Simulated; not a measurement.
# Tl3S3Sb, a composed functional: a self-consistent calculation at fixed positions

Program: an electronic-structure code (development build), plane waves with its own PAW datasets. The cell is a known structure type with other elements put in, then strained and with its atoms displaced. It was generated, and needn't be a real material.

## Input

Lengths are in Å, energies in eV and positions fractional. Keys for the starting density, mixing and convergence are left out.

```yaml
crystal:
  lattice:
    - [4.896907, 2.831981, 2.244525]
    - [-4.982635, 2.85118, 2.400305]
    - [-0.026237, -5.680189, 2.318821]
  atoms:
    - { symbol: Tl, position: [0.21931, 0.227669, 0.600039] }
    - { symbol: Tl, position: [0.576088, 0.173924, 0.208918] }
    - { symbol: Tl, position: [0.185315, 0.596707, 0.220029] }
    - { symbol: S, position: [0.660951, 0.653465, 0.051459] }
    - { symbol: S, position: [0.045801, 0.63532, 0.661906] }
    - { symbol: S, position: [0.661782, 0.044457, 0.669212] }
    - { symbol: Sb, position: [0.764875, 0.762566, 0.768864] }
kpoints:
  mp_grid: { grid: [2, 2, 2], shift: [0, 0, 0] }
magnetization:
  spin_polarized: false
scf:
  occupations: { method: gaussian, width: 0.1509 }
hamiltonian:
  pseudopotentials: { kind: paw }
  xc: { preset: r2scan0, exx: 0.176 }
basis:
  ecutwfc: 500
```

## Result

The hybrid ran on the mesh above. Its free energy and density were then corrected to a 4×4×4 mesh, by adding the change that an r2SCAN run showed between the two meshes.

- Free energy: -43586.4301 eV per cell, -6226.6329 eV per atom (its zero depends on the PAW datasets)
- Valence electrons: 72
- k-points at the start of the run: 8
- Spin: not polarised

Electrons near each atom are the smooth valence density's integral over a sphere (radii in Å: Tl 1.40, S 1.32, Sb 1.40). The spheres may overlap, only waves up to 11 Å⁻¹ are summed, and the values aren't ionic charges.

| Atom | Electrons |
|---|---|
| Tl 1 | 11.17 |
| Tl 2 | 11.15 |
| Tl 3 | 11.17 |
| S 4 | 5.40 |
| S 5 | 5.37 |
| S 6 | 5.41 |
| Sb 7 | 13.52 |

Long-wave Fourier components of the smooth valence density, as the integral over the cell of the density times exp(-iG·r), in electrons:

| h k l | d, Å | Re | Im |
|---|---|---|---|
| 0 1 0 | 5.476 | -2.67 | 4.86 |
| 0 0 1 | 5.389 | -2.70 | 4.73 |
| 1 0 0 | 5.323 | -2.47 | 3.92 |
| 1 -1 0 | 4.938 | 2.56 | 0.29 |
| 0 1 -1 | 4.933 | 5.13 | 3.07 |
| 1 0 -1 | 4.916 | 5.24 | 1.92 |
| 1 -1 -1 | 3.682 | -1.63 | -23.6 |
| 1 1 -1 | 3.635 | -4.00 | 17.4 |
| 1 -1 1 | 3.601 | -3.52 | 21.2 |
| 0 1 1 | 3.254 | -10.6 | 13.1 |
| 1 1 0 | 3.223 | -17.9 | 16.6 |
| 1 0 1 | 3.193 | -13.3 | 14.7 |
| 1 -2 0 | 2.969 | 5.37 | -6.54 |
| 0 2 -1 | 2.956 | 11.2 | 7.68 |

This state isn't known to be the ground state.
